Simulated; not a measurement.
# B2Ru2Tm, a composed functional: a self-consistent calculation at fixed positions

Program: an electronic-structure code (development build), plane waves with its own PAW datasets. The cell is a known structure type with other elements put in, at an estimated volume. It was generated, and needn't be a real material.

## Input

Lengths are in Å, energies in eV and positions fractional. Keys for the starting density, mixing and convergence are left out.

```yaml
crystal:
  lattice:
    - [0.0, 3.65708891, 0.0]
    - [3.65708891, 0.0, 0.0]
    - [1.82854396, 1.82854396, -4.45690659]
  atoms:
    - { symbol: B, position: [0.378, 0.378, 0.244] }
    - { symbol: B, position: [0.622, 0.622, 0.756] }
    - { symbol: Ru, position: [0.75, 0.25, 0.5] }
    - { symbol: Ru, position: [0.25, 0.75, 0.5] }
    - { symbol: Tm, position: [0.0, 0.0, 0.0] }
kpoints:
  mp_grid: { grid: [5, 5, 4], shift: [0.0, 0.0, 0.0] }
magnetization:
  spin_polarized: false
scf:
  occupations: { method: fermi_dirac }
  lower_state_search: "off"
hamiltonian:
  pseudopotentials: { kind: paw }
  xc: { exchange: { b88: 0.2, slater: 0.8 }, correlation: pbesol }
basis:
  ecutwfc: 420
```

## Result

- Free energy: -24492.9113 eV per cell, -4898.5823 eV per atom (its zero depends on the PAW datasets)
- Energy extrapolated to zero smearing: -24492.7131 eV per cell
- Valence electrons: 61
- k-points at the start of the run: 33
- Spin: not polarised

Electrons near each atom are the smooth valence density's integral over a sphere (radii in Å: B 1.15, Ru 1.40, Tm 1.40). The spheres may overlap, only waves up to 11 Å⁻¹ are summed, and the values aren't ionic charges.

| Atom | Electrons |
|---|---|
| B 1 | 3.09 |
| B 2 | 3.09 |
| Ru 3 | 15.83 |
| Ru 4 | 15.83 |
| Tm 5 | 21.16 |

Long-wave Fourier components of the smooth valence density, as the integral over the cell of the density times exp(-iG·r), in electrons:

| h k l | d, Å | Re | Im |
|---|---|---|---|
| 0 0 1 | 4.457 | -6.07 | 0.00 |
| 0 1 0 | 3.383 | 14.5 | 0.00 |
| 0 1 1 | 3.383 | 14.5 | 0.00 |
| 1 0 0 | 3.383 | 14.5 | 0.00 |
| 1 0 1 | 3.383 | 14.5 | 0.00 |
| 1 1 1 | 2.586 | -0.15 | 0.00 |
| 1 -1 0 | 2.586 | -0.15 | 0.00 |
| 0 1 2 | 2.306 | 14.2 | 0.00 |
| 0 1 -1 | 2.306 | 14.2 | 0.00 |
| 1 0 2 | 2.306 | 14.2 | 0.00 |
| 1 0 -1 | 2.306 | 14.2 | 0.00 |
| 1 1 2 | 2.237 | 26.4 | 0.00 |
| 1 1 0 | 2.237 | 26.4 | 0.00 |
| 1 -1 1 | 2.237 | 26.4 | 0.00 |

This state isn't known to be the ground state. Spin polarisation was switched off, and a magnetic state may lie much lower.
